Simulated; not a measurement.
# TaBr6Sr2, PBE: a self-consistent calculation at fixed positions

Program: an electronic-structure code (development build), plane waves with its own PAW datasets. The cell is a known structure type with other elements put in, then strained and with its atoms displaced. It was generated, and needn't be a real material.

## Input

Lengths are in Å, energies in eV and positions fractional. Keys for the starting density, mixing and convergence are left out.

```yaml
crystal:
  lattice:
    - [0.007947, 5.061285, 5.059718]
    - [5.060183, 0.012794, 5.054872]
    - [5.061156, 5.057411, 0.011821]
  atoms:
    - { symbol: Ta, position: [0.987662, 0.004764, 0.013923] }
    - { symbol: Br, position: [0.767062, 0.261505, 0.742839] }
    - { symbol: Br, position: [0.776565, 0.238781, 0.268834] }
    - { symbol: Br, position: [0.224651, 0.73627, 0.265649] }
    - { symbol: Br, position: [0.242347, 0.73595, 0.773538] }
    - { symbol: Br, position: [0.751478, 0.783656, 0.223063] }
    - { symbol: Br, position: [0.24496, 0.219427, 0.786981] }
    - { symbol: Sr, position: [0.750085, 0.759205, 0.728224] }
    - { symbol: Sr, position: [0.255054, 0.230835, 0.264163] }
kpoints:
  mp_grid: { grid: [3, 3, 3], shift: [0.0, 0.5, 0.5] }
magnetization:
  spin_polarized: false
scf:
  occupations: { method: fermi_dirac }
  lower_state_search: "off"
hamiltonian:
  pseudopotentials: { kind: paw }
  xc: pbe
basis:
  ecutwfc: 420
```

## Result

- Free energy: -33729.5002 eV per cell, -3747.7222 eV per atom (its zero depends on the PAW datasets)
- Energy extrapolated to zero smearing: -33729.3769 eV per cell
- Valence electrons: 75
- k-points at the start of the run: 14
- Spin: not polarised

Electrons near each atom are the smooth valence density's integral over a sphere (radii in Å: Ta 1.40, Br 1.40, Sr 1.40). The spheres may overlap, only waves up to 11 Å⁻¹ are summed, and the values aren't ionic charges.

| Atom | Electrons |
|---|---|
| Ta 1 | 11.73 |
| Br 2 | 6.20 |
| Br 3 | 6.20 |
| Br 4 | 6.21 |
| Br 5 | 6.16 |
| Br 6 | 6.32 |
| Br 7 | 6.26 |
| Sr 8 | 7.89 |
| Sr 9 | 7.89 |

Long-wave Fourier components of the smooth valence density, as its integral over the cell times exp(-iG·r), in electrons:

| h k l | d, Å | Re | Im |
|---|---|---|---|
| 1 1 1 | 5.848 | 11.9 | -0.27 |
| 1 0 0 | 5.836 | 13.3 | 0.78 |
| 0 0 1 | 5.830 | 10.4 | -1.03 |
| 0 1 0 | 5.828 | 13.2 | -0.31 |
| 0 1 1 | 5.057 | 6.31 | -2.06 |
| 1 0 1 | 5.053 | 6.04 | -2.40 |
| 1 1 0 | 5.051 | 6.30 | 0.79 |
| 2 1 1 | 3.578 | 11.3 | -0.79 |
| 1 1 2 | 3.577 | 11.2 | 1.25 |
| 1 2 1 | 3.576 | 11.3 | 0.86 |
| 1 0 -1 | 3.571 | 11.1 | 0.39 |
| 1 -1 0 | 3.571 | 11.1 | 1.43 |
| 0 1 -1 | 3.567 | 11.6 | 1.69 |
| 1 2 2 | 3.052 | 7.73 | -1.27 |

This state isn't known to be the ground state.
